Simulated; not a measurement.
# Eu3Zn4Sb6, PBE: a self-consistent calculation at fixed positions

Program: an electronic-structure code (development build), plane waves with its own PAW datasets. The cell is a crystal's, with a point defect. It was generated, and needn't be a real material.

## Input

Lengths are in Å, energies in eV and positions fractional. Keys for the starting density, mixing and convergence are left out.

```yaml
crystal:
  lattice:
    - [0.005462, 4.477174, -0.096278]
    - [8.254629, -2.228297, 0.271853]
    - [-1.242827, 2.453217, -10.037573]
  atoms:
    - { symbol: Eu, position: [0.722353, 0.152463, 0.663762] }
    - { symbol: Eu, position: [0.486597, 0.781487, 0.928804] }
    - { symbol: Eu, position: [0.60006, 0.267136, 0.021648] }
    - { symbol: Zn, position: [0.979241, 0.751341, 0.653072] }
    - { symbol: Zn, position: [0.960885, 0.267982, 0.357396] }
    - { symbol: Zn, position: [0.348984, 0.511665, 0.637945] }
    - { symbol: Zn, position: [0.619023, 0.58121, 0.359289] }
    - { symbol: Sb, position: [0.106401, 0.016432, 0.862067] }
    - { symbol: Sb, position: [0.884667, 0.986196, 0.09643] }
    - { symbol: Sb, position: [0.160652, 0.519459, 0.224751] }
    - { symbol: Sb, position: [0.832024, 0.542742, 0.804742] }
    - { symbol: Sb, position: [0.429272, 0.292023, 0.477992] }
    - { symbol: Sb, position: [0.554785, 0.765164, 0.538222] }
kpoints:
  mp_grid: { grid: [4, 3, 2], shift: [0.0, 0.5, 0.5] }
magnetization:
  spin_polarized: false
scf:
  occupations: { method: fermi_dirac }
  lower_state_search: "off"
hamiltonian:
  pseudopotentials: { kind: paw }
  xc: pbe
basis:
  ecutwfc: 420
```

## Result

- Free energy: -78463.6133 eV per cell, -6035.6626 eV per atom (its zero depends on the PAW datasets)
- Energy extrapolated to zero smearing: -78462.3014 eV per cell
- Valence electrons: 189
- k-points at the start of the run: 12
- Spin: not polarised

Electrons near each atom are the smooth valence density's integral over a sphere (radii in Å: Eu 1.40, Zn 1.40, Sb 1.40). The spheres may overlap, only waves up to 11 Å⁻¹ are summed, and the values aren't ionic charges.

| Atom | Electrons |
|---|---|
| Eu 1 | 14.73 |
| Eu 2 | 14.89 |
| Eu 3 | 14.69 |
| Zn 4 | 11.50 |
| Zn 5 | 11.31 |
| Zn 6 | 11.67 |
| Zn 7 | 11.63 |
| Sb 8 | 13.43 |
| Sb 9 | 13.36 |
| Sb 10 | 13.21 |
| Sb 11 | 13.38 |
| Sb 12 | 13.45 |
| Sb 13 | 13.57 |

Long-wave Fourier components of the smooth valence density, as its integral over the cell times exp(-iG·r), in electrons:

| h k l | d, Å | Re | Im |
|---|---|---|---|
| 0 0 1 | 9.945 | -6.63 | 22.1 |
| 0 1 0 | 8.166 | -13.9 | -0.78 |
| 0 1 -1 | 6.837 | 42.7 | -10.4 |
| 0 1 1 | 5.891 | 8.69 | 15.2 |
| 0 0 2 | 4.973 | 9.13 | -2.32 |
| 0 1 -2 | 4.564 | 18.7 | 2.75 |
| 1 -1 1 | 4.281 | 9.76 | -13.2 |
| 1 0 1 | 4.227 | 5.14 | -0.67 |
| 1 0 0 | 4.224 | -9.97 | 20.3 |
| 1 -1 0 | 4.139 | 10.7 | 12.6 |
| 0 2 0 | 4.083 | -9.89 | -12.4 |
| 0 2 -1 | 3.994 | 13.1 | 12.1 |
| 0 1 2 | 3.989 | 21.1 | -13.0 |
| 1 -1 2 | 3.753 | 27.0 | 9.90 |

This state isn't known to be the ground state.
